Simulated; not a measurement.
# O6La2V2, PBE +U: a self-consistent calculation at fixed positions

Program: an electronic-structure code (development build), plane waves with its own PAW datasets. The cell matches entry 4124856 of the Crystallography Open Database, at 1.003 times its volume per atom.

## Input

Lengths are in Å, energies in eV and positions fractional. Keys for the starting density, mixing and convergence are left out.

```yaml
crystal:
  lattice:
    - [3.91445, 0.0, 0.0]
    - [0.0, 7.8289, 0.0]
    - [0.0, 0.0, 3.91445]
  symmetry: { detect: false, time_reversal: true }
  atoms:
    - { symbol: O, position: [0.5, 0.25, 0.0] }
    - { symbol: O, position: [0.5, 0.75, 0.0] }
    - { symbol: O, position: [0.0, 0.25, 0.5] }
    - { symbol: O, position: [0.0, 0.75, 0.5] }
    - { symbol: O, position: [0.5, 0.0, 0.5] }
    - { symbol: O, position: [0.5, 0.5, 0.5] }
    - { symbol: La, position: [0.0, 0.0, 0.0] }
    - { symbol: La, position: [0.0, 0.5, 0.0] }
    - { symbol: V, position: [0.5, 0.25, 0.5], spin: 2.0 }
    - { symbol: V, position: [0.5, 0.75, 0.5], spin: 2.0 }
kpoints:
  mp_grid: { grid: [5, 3, 5], shift: [0.5, 0.0, 0.5] }
magnetization:
  spin_polarized: true
  magnetic_field: 2.78
scf:
  occupations: { method: fermi_dirac }
  lower_state_search: standard
hamiltonian:
  pseudopotentials: { kind: paw }
  xc: pbe
  hubbard:
    projectors: all-electron-ortho-atomic
    sites: [{ species: V, l: d, u_eff: 4.39 }]
basis:
  ecutwfc: 420
```

## Result

- Free energy: -21737.2921 eV per cell, -2173.7292 eV per atom (its zero depends on the PAW datasets)
- Energy extrapolated to zero smearing: -21737.2919 eV per cell
- Valence electrons: 84
- k-points at the start of the run: 38
- Spin: collinear
- Total spin moment of the cell: about 0.0 μB

Electrons near each atom are the smooth valence density's integral over a sphere (radii in Å: O 0.95, La 1.40, V 1.40). The spheres may overlap, only waves up to 11 Å⁻¹ are summed, and the values aren't ionic charges. The spin moments are the program's own, from other spheres that don't overlap.

| Atom | Electrons | Spin moment, μB |
|---|---|---|
| O 1 | 5.76 | 0.00 |
| O 2 | 5.76 | 0.00 |
| O 3 | 5.76 | 0.00 |
| O 4 | 5.76 | 0.00 |
| O 5 | 5.76 | 0.00 |
| O 6 | 5.76 | 0.00 |
| La 7 | 8.09 | 0.00 |
| La 8 | 8.09 | 0.00 |
| V 9 | 13.25 | -1.47 |
| V 10 | 13.25 | 1.47 |

Long-wave Fourier components of the smooth valence density, as the integral over the cell of the density times exp(-iG·r), in electrons:

| h k l | d, Å | Re | Im |
|---|---|---|---|
| 0 0 1 | 3.914 | -18.1 | 0.00 |
| 0 2 0 | 3.914 | -18.1 | 0.00 |
| 1 0 0 | 3.914 | -18.1 | 0.00 |
| 0 1 1 | 3.501 | 0.00 | 0.05 |
| 0 1 -1 | 3.501 | 0.00 | -0.05 |
| 0 2 1 | 2.768 | 13.9 | 0.00 |
| 0 2 -1 | 2.768 | 13.9 | 0.00 |
| 1 0 1 | 2.768 | 13.9 | 0.00 |
| 1 0 -1 | 2.768 | 13.9 | 0.00 |
| 1 2 0 | 2.768 | 14.0 | 0.00 |
| 1 -2 0 | 2.768 | 13.8 | 0.00 |
| 1 1 1 | 2.610 | 0.00 | -0.11 |
| 1 1 -1 | 2.610 | 0.00 | 0.11 |
| 1 -1 1 | 2.610 | 0.00 | 0.06 |

This state isn't known to be the ground state.
